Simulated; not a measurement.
# Yb4Ge4Ir4, PBE: a self-consistent calculation at fixed positions

Program: an electronic-structure code (development build), plane waves with its own PAW datasets. The cell is strained, with displaced atoms. It was generated, and needn't be a real material.

## Input

Lengths are in Å, energies in eV and positions fractional. Keys for the starting density, mixing and convergence are left out.

```yaml
crystal:
  lattice:
    - [6.729962, 0.153371, -0.036704]
    - [0.096341, 4.187628, -0.043824]
    - [-0.041411, -0.078713, 7.558077]
  atoms:
    - { symbol: Yb, position: [0.998028, 0.283709, 0.700631] }
    - { symbol: Yb, position: [0.500911, 0.73544, 0.205431] }
    - { symbol: Yb, position: [0.475925, 0.256938, 0.828581] }
    - { symbol: Yb, position: [0.038666, 0.717423, 0.32731] }
    - { symbol: Ge, position: [0.18549, 0.23935, 0.109771] }
    - { symbol: Ge, position: [0.287084, 0.75299, 0.597175] }
    - { symbol: Ge, position: [0.691146, 0.192499, 0.404272] }
    - { symbol: Ge, position: [0.790643, 0.7734, 0.86231] }
    - { symbol: Ir, position: [0.341237, 0.215454, 0.451183] }
    - { symbol: Ir, position: [0.160027, 0.719888, 0.941486] }
    - { symbol: Ir, position: [0.826935, 0.25267, 0.060829] }
    - { symbol: Ir, position: [0.63254, 0.706699, 0.547953] }
kpoints:
  mp_grid: { grid: [3, 4, 3], shift: [0.5, 0.5, 0.5] }
magnetization:
  spin_polarized: false
scf:
  occupations: { method: fermi_dirac }
  lower_state_search: "off"
hamiltonian:
  pseudopotentials: { kind: paw }
  xc: pbe
basis:
  ecutwfc: 420
```

## Result

- Free energy: -120108.1852 eV per cell, -10009.0154 eV per atom (its zero depends on the PAW datasets)
- Energy extrapolated to zero smearing: -120107.8820 eV per cell
- Valence electrons: 220
- k-points at the start of the run: 18
- Spin: not polarised

Electrons near each atom are the smooth valence density's integral over a sphere (radii in Å: Yb 1.40, Ge 1.40, Ir 1.40). The spheres may overlap, only waves up to 11 Å⁻¹ are summed, and the values aren't ionic charges.

| Atom | Electrons |
|---|---|
| Yb 1 | 22.24 |
| Yb 2 | 22.25 |
| Yb 3 | 22.18 |
| Yb 4 | 22.23 |
| Ge 5 | 13.48 |
| Ge 6 | 13.73 |
| Ge 7 | 13.56 |
| Ge 8 | 13.29 |
| Ir 9 | 16.31 |
| Ir 10 | 16.17 |
| Ir 11 | 16.06 |
| Ir 12 | 16.31 |

Long-wave Fourier components of the smooth valence density, as its integral over the cell times exp(-iG·r), in electrons:

| h k l | d, Å | Re | Im |
|---|---|---|---|
| 0 0 1 | 7.556 | -4.12 | 1.15 |
| 1 0 0 | 6.724 | -2.96 | -8.98 |
| 1 0 -1 | 5.049 | 12.2 | -1.76 |
| 1 0 1 | 4.998 | 7.40 | 5.67 |
| 0 1 0 | 4.184 | -7.30 | 0.21 |
| 0 0 2 | 3.778 | -6.03 | 10.0 |
| 0 1 -1 | 3.692 | -25.6 | -5.20 |
| 0 1 1 | 3.629 | 22.8 | -11.6 |
| 1 1 0 | 3.627 | -2.74 | 0.65 |
| 1 -1 0 | 3.482 | -9.55 | 4.03 |
| 2 0 0 | 3.362 | 17.5 | -9.36 |
| 1 0 -2 | 3.308 | 4.47 | 2.24 |
| 1 1 -1 | 3.300 | 6.17 | 9.60 |
| 1 0 2 | 3.280 | -12.8 | -3.28 |

This state isn't known to be the ground state.
